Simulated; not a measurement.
# F3Rb, r2SCAN: a self-consistent calculation at fixed positions

Program: an electronic-structure code (development build), plane waves with its own PAW datasets. The system is an isolated atom, molecule or cluster in a periodic box.

## Input

Lengths are in Å, energies in eV and positions fractional. Keys for the starting density, mixing and convergence are left out.

```yaml
crystal:
  lattice:
    - [15.567308, 0.0, 0.0]
    - [0.0, 15.567308, 0.0]
    - [0.0, 0.0, 15.567308]
  atoms:
    - { symbol: F, position: [0.5, 0.5, 0.5] }
    - { symbol: Rb, position: [0.338309803, 0.5, 0.5] }
    - { symbol: F, position: [0.338309803, 0.338309803, 0.5] }
    - { symbol: F, position: [0.338309803, 0.661690197, 0.5] }
kpoints:
  mp_grid: { grid: [1, 1, 1], shift: [0.0, 0.0, 0.0] }
magnetization:
  spin_polarized: false
scf:
  occupations: { method: cold, width: 0.1096 }
  lower_state_search: "off"
hamiltonian:
  pseudopotentials: { kind: paw }
  xc: r2scan
basis:
  ecutwfc: 500
```

## Result

- Free energy: -5700.3699 eV per cell, -1425.0925 eV per atom (its zero depends on the PAW datasets)
- Energy extrapolated to zero smearing: -5700.3719 eV per cell
- Valence electrons: 30
- k-points at the start of the run: 1
- Spin: not polarised

Electrons near each atom are the smooth valence density's integral over a sphere (radii in Å: F 0.96, Rb 1.40). The spheres may overlap, only waves up to 11 Å⁻¹ are summed, and the values aren't ionic charges.

| Atom | Electrons |
|---|---|
| F 1 | 6.44 |
| Rb 2 | 7.46 |
| F 3 | 6.44 |
| F 4 | 6.44 |

Long-wave Fourier components of the smooth valence density, as its integral over the cell times exp(-iG·r), in electrons:

| h k l | d, Å | Re | Im |
|---|---|---|---|
| 0 0 1 | 15.567 | -29.5 | 0.00 |
| 0 1 0 | 15.567 | -22.7 | 0.00 |
| 1 0 0 | 15.567 | -19.0 | -19.0 |
| 0 1 1 | 11.008 | 22.4 | 0.00 |
| 0 1 -1 | 11.008 | 22.4 | 0.00 |
| 1 0 1 | 11.008 | 18.7 | 18.7 |
| 1 0 -1 | 11.008 | 18.7 | 18.7 |
| 1 1 0 | 11.008 | 15.1 | 13.0 |
| 1 -1 0 | 11.008 | 15.1 | 13.0 |
| 1 1 1 | 8.988 | -14.9 | -12.7 |
| 1 1 -1 | 8.988 | -14.9 | -12.7 |
| 1 -1 1 | 8.988 | -14.9 | -12.7 |
| 1 -1 -1 | 8.988 | -14.9 | -12.7 |
| 0 0 2 | 7.784 | 28.2 | 0.00 |

This state isn't known to be the ground state.
